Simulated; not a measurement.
# O8Br2N2, r2SCAN: a self-consistent calculation at fixed positions

Program: an electronic-structure code (development build), plane waves with its own PAW datasets. The cell is disordered. It was generated, and needn't be a real material.

## Input

Lengths are in Å, energies in eV and positions fractional. Keys for the starting density, mixing and convergence are left out.

```yaml
crystal:
  lattice:
    - [4.77925, -0.313238, 1.978775]
    - [-0.653385, 5.93229, 0.912399]
    - [-0.02704, -0.546901, 6.314122]
  atoms:
    - { symbol: O, position: [0.546375, 0.265529, 0.765818] }
    - { symbol: O, position: [0.356468, 0.164273, 0.515344] }
    - { symbol: O, position: [0.967306, 0.685934, 0.687189] }
    - { symbol: O, position: [0.924707, 0.037495, 0.812953] }
    - { symbol: O, position: [0.399719, 0.812901, 0.405334] }
    - { symbol: O, position: [0.654131, 0.5642, 0.498212] }
    - { symbol: O, position: [0.100742, 0.389642, 0.848006] }
    - { symbol: O, position: [0.738539, 0.100897, 0.191398] }
    - { symbol: Br, position: [0.064666, 0.765184, 0.098936] }
    - { symbol: Br, position: [0.510682, 0.471334, 0.136393] }
    - { symbol: "N", position: [0.974727, 0.045952, 0.432898] }
    - { symbol: "N", position: [0.550281, 0.887484, 0.724301] }
kpoints:
  mp_grid: { grid: [4, 3, 3], shift: [0.5, 0.5, 0.5] }
magnetization:
  spin_polarized: false
scf:
  occupations: { method: fermi_dirac, width: 0.0489 }
  lower_state_search: "off"
hamiltonian:
  pseudopotentials: { kind: paw }
  xc: r2scan
basis:
  ecutwfc: 500
```

## Result

- Free energy: -10847.4935 eV per cell, -903.9578 eV per atom (its zero depends on the PAW datasets)
- Energy extrapolated to zero smearing: -10847.4324 eV per cell
- Valence electrons: 72
- k-points at the start of the run: 18
- Spin: not polarised

Electrons near each atom are the smooth valence density's integral over a sphere (radii in Å: O 0.95, Br 1.40, N 1.02). The spheres may overlap, only waves up to 11 Å⁻¹ are summed, and the values aren't ionic charges.

| Atom | Electrons |
|---|---|
| O 1 | 5.08 |
| O 2 | 5.07 |
| O 3 | 5.08 |
| O 4 | 5.08 |
| O 5 | 5.08 |
| O 6 | 5.09 |
| O 7 | 5.08 |
| O 8 | 5.10 |
| Br 9 | 5.60 |
| Br 10 | 5.59 |
| N 11 | 3.94 |
| N 12 | 3.93 |

Long-wave Fourier components of the smooth valence density, as its integral over the cell times exp(-iG·r), in electrons:

| h k l | d, Å | Re | Im |
|---|---|---|---|
| 0 1 0 | 5.967 | 5.36 | 0.01 |
| 0 0 1 | 5.820 | -6.61 | 7.66 |
| 1 0 0 | 4.744 | -2.01 | 4.55 |
| 1 0 1 | 4.683 | 8.26 | 6.42 |
| 0 1 1 | 4.426 | -0.36 | -4.80 |
| 1 -1 0 | 3.990 | 3.18 | -2.57 |
| 0 1 -1 | 3.947 | -7.16 | -2.32 |
| 1 -1 1 | 3.765 | -1.31 | 6.74 |
| 1 1 1 | 3.608 | 0.60 | -0.20 |
| 1 1 0 | 3.487 | 4.03 | 5.94 |
| 1 0 -1 | 3.127 | 7.34 | -3.48 |
| 1 0 2 | 3.074 | 2.16 | -3.92 |
| 0 2 0 | 2.983 | -0.41 | -4.91 |
| 1 -1 -1 | 2.961 | -6.02 | 4.88 |

This state isn't known to be the ground state.
